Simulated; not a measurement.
# Se8Au8, PBE: a self-consistent calculation at fixed positions

Program: an electronic-structure code (development build), plane waves with its own PAW datasets. The cell is a slab in vacuum. It was generated, and needn't be a real material.

## Input

Lengths are in Å, energies in eV and positions fractional. Keys for the starting density, mixing and convergence are left out.

```yaml
crystal:
  lattice:
    - [3.664599, 0.0, 0.0]
    - [-1.984535, 4.300524, 0.0]
    - [0.0, 0.0, 40.12615065]
  atoms:
    - { symbol: Se, position: [0.340701, 0.679955, 0.32750097] }
    - { symbol: Se, position: [0.68803, 0.115146, 0.4813418] }
    - { symbol: Se, position: [0.909909, 0.567278, 0.63410492] }
    - { symbol: Se, position: [0.150645, 0.034037, 0.78816807] }
    - { symbol: Se, position: [0.948003, 0.832897, 0.24903031] }
    - { symbol: Se, position: [0.212687, 0.281101, 0.40772999] }
    - { symbol: Se, position: [0.460855, 0.716671, 0.5534386] }
    - { symbol: Se, position: [0.684707, 0.099802, 0.70633803] }
    - { symbol: Au, position: [0.511199, 0.029015, 0.21183193] }
    - { symbol: Au, position: [0.785425, 0.473366, 0.36544039] }
    - { symbol: Au, position: [0.977297, 0.91872, 0.52024915] }
    - { symbol: Au, position: [0.294943, 0.362439, 0.66747368] }
    - { symbol: Au, position: [0.178414, 0.281322, 0.28737502] }
    - { symbol: Au, position: [0.432682, 0.687007, 0.4403138] }
    - { symbol: Au, position: [0.729741, 0.155453, 0.5936295] }
    - { symbol: Au, position: [0.974095, 0.57998, 0.74155756] }
kpoints:
  mp_grid: { grid: [5, 4, 1], shift: [0.0, 0.0, 0.0] }
magnetization:
  spin_polarized: false
scf:
  occupations: { method: fermi_dirac, width: 0.0482 }
  lower_state_search: "off"
hamiltonian:
  pseudopotentials: { kind: paw }
  xc: pbe
efield:
  axis: 3
  dipole_correction: true
basis:
  ecutwfc: 420
```

## Result

- Free energy: -148943.5111 eV per cell, -9308.9694 eV per atom (its zero depends on the PAW datasets)
- Energy extrapolated to zero smearing: -148943.4794 eV per cell
- Valence electrons: 280
- k-points at the start of the run: 11
- Spin: not polarised

Electrons near each atom are the smooth valence density's integral over a sphere (radii in Å: Se 1.40, Au 1.40). The spheres may overlap, only waves up to 11 Å⁻¹ are summed, and the values aren't ionic charges.

| Atom | Electrons |
|---|---|
| Se 1 | 15.13 |
| Se 2 | 15.16 |
| Se 3 | 15.18 |
| Se 4 | 14.55 |
| Se 5 | 15.03 |
| Se 6 | 15.28 |
| Se 7 | 15.33 |
| Se 8 | 14.89 |
| Au 9 | 17.74 |
| Au 10 | 17.86 |
| Au 11 | 18.15 |
| Au 12 | 17.92 |
| Au 13 | 17.86 |
| Au 14 | 18.03 |
| Au 15 | 17.83 |
| Au 16 | 17.65 |

Long-wave Fourier components of the smooth valence density, as the integral over the cell of the density times exp(-iG·r), in electrons:

| h k l | d, Å | Re | Im |
|---|---|---|---|
| 0 0 1 | 40.126 | -138 | -2.29 |
| 0 0 2 | 20.063 | -44.7 | -4.34 |
| 0 0 3 | 13.375 | 23.6 | 3.68 |
| 0 0 4 | 10.031 | 34.1 | 5.84 |
| 0 0 5 | 8.025 | 3.84 | -3.87 |
| 0 0 6 | 6.688 | -17.6 | -6.13 |
| 0 0 7 | 5.732 | -13.1 | 5.51 |
| 0 0 8 | 5.016 | 0.48 | -1.43 |
| 0 0 9 | 4.458 | 16.9 | 6.66 |
| 0 1 0 | 4.301 | 6.69 | -5.86 |
| 0 1 1 | 4.276 | 20.9 | -2.39 |
| 0 1 -1 | 4.276 | 0.06 | 1.59 |
| 0 1 2 | 4.205 | -0.58 | -5.03 |
| 0 1 -2 | 4.205 | 10.1 | 31.7 |

This state isn't known to be the ground state.
